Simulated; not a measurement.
# Ir4As4S4, PBE: a self-consistent calculation at fixed positions

Program: an electronic-structure code (development build), plane waves with its own PAW datasets. The cell is a known structure type with other elements put in, then strained and with its atoms displaced. It was generated, and needn't be a real material.

## Input

Lengths are in Å, energies in eV and positions fractional. Keys for the starting density, mixing and convergence are left out.

```yaml
crystal:
  lattice:
    - [5.850869, 0.000365, 0.000335]
    - [0.000365, 5.850601, 0.0007]
    - [0.000335, 0.0007, 5.851086]
  atoms:
    - { symbol: Ir, position: [0.992039, 0.993346, 0.996232] }
    - { symbol: Ir, position: [0.511054, 0.002955, 0.494309] }
    - { symbol: Ir, position: [0.490228, 0.50943, 0.004457] }
    - { symbol: Ir, position: [0.010953, 0.50217, 0.502465] }
    - { symbol: As, position: [0.618863, 0.615815, 0.616997] }
    - { symbol: As, position: [0.882058, 0.383266, 0.117126] }
    - { symbol: As, position: [0.118064, 0.88347, 0.382839] }
    - { symbol: As, position: [0.378318, 0.120052, 0.881917] }
    - { symbol: S, position: [0.38662, 0.380031, 0.382491] }
    - { symbol: S, position: [0.115716, 0.617616, 0.882847] }
    - { symbol: S, position: [0.889066, 0.116795, 0.617168] }
    - { symbol: S, position: [0.615013, 0.888926, 0.119358] }
kpoints:
  mp_grid: { grid: [3, 3, 3], shift: [0.5, 0.5, 0.5] }
magnetization:
  spin_polarized: false
scf:
  occupations: { method: gaussian, width: 0.0119 }
  lower_state_search: "off"
hamiltonian:
  pseudopotentials: { kind: paw }
  xc: pbe
basis:
  ecutwfc: 420
```

## Result

- Free energy: -70780.8153 eV per cell, -5898.4013 eV per atom (its zero depends on the PAW datasets)
- Energy extrapolated to zero smearing: -70780.8153 eV per cell
- Valence electrons: 152
- k-points at the start of the run: 14
- Spin: not polarised

Electrons near each atom are the smooth valence density's integral over a sphere (radii in Å: Ir 1.40, As 1.40, S 1.32). The spheres may overlap, only waves up to 11 Å⁻¹ are summed, and the values aren't ionic charges.

| Atom | Electrons |
|---|---|
| Ir 1 | 16.23 |
| Ir 2 | 16.22 |
| Ir 3 | 16.20 |
| Ir 4 | 16.21 |
| As 5 | 14.31 |
| As 6 | 14.28 |
| As 7 | 14.34 |
| As 8 | 14.28 |
| S 9 | 5.54 |
| S 10 | 5.57 |
| S 11 | 5.53 |
| S 12 | 5.56 |

Long-wave Fourier components of the smooth valence density, as its integral over the cell times exp(-iG·r), in electrons:

| h k l | d, Å | Re | Im |
|---|---|---|---|
| 0 0 1 | 5.851 | -0.09 | -0.37 |
| 1 0 0 | 5.851 | 0.29 | -0.40 |
| 0 1 0 | 5.851 | -0.03 | 0.96 |
| 0 1 1 | 4.138 | -0.01 | -15.0 |
| 1 0 1 | 4.138 | 0.38 | -14.7 |
| 1 1 0 | 4.137 | 0.03 | -13.0 |
| 1 0 -1 | 4.137 | -0.10 | 14.1 |
| 1 -1 0 | 4.137 | 0.43 | -13.7 |
| 0 1 -1 | 4.137 | -0.19 | -14.6 |
| 1 1 1 | 3.378 | 21.8 | -9.87 |
| 1 -1 -1 | 3.378 | 21.7 | -9.59 |
| 1 1 -1 | 3.378 | 21.6 | 8.47 |
| 1 -1 1 | 3.378 | 22.0 | 10.4 |
| 0 0 2 | 2.925 | 43.5 | 0.33 |

This state isn't known to be the ground state.
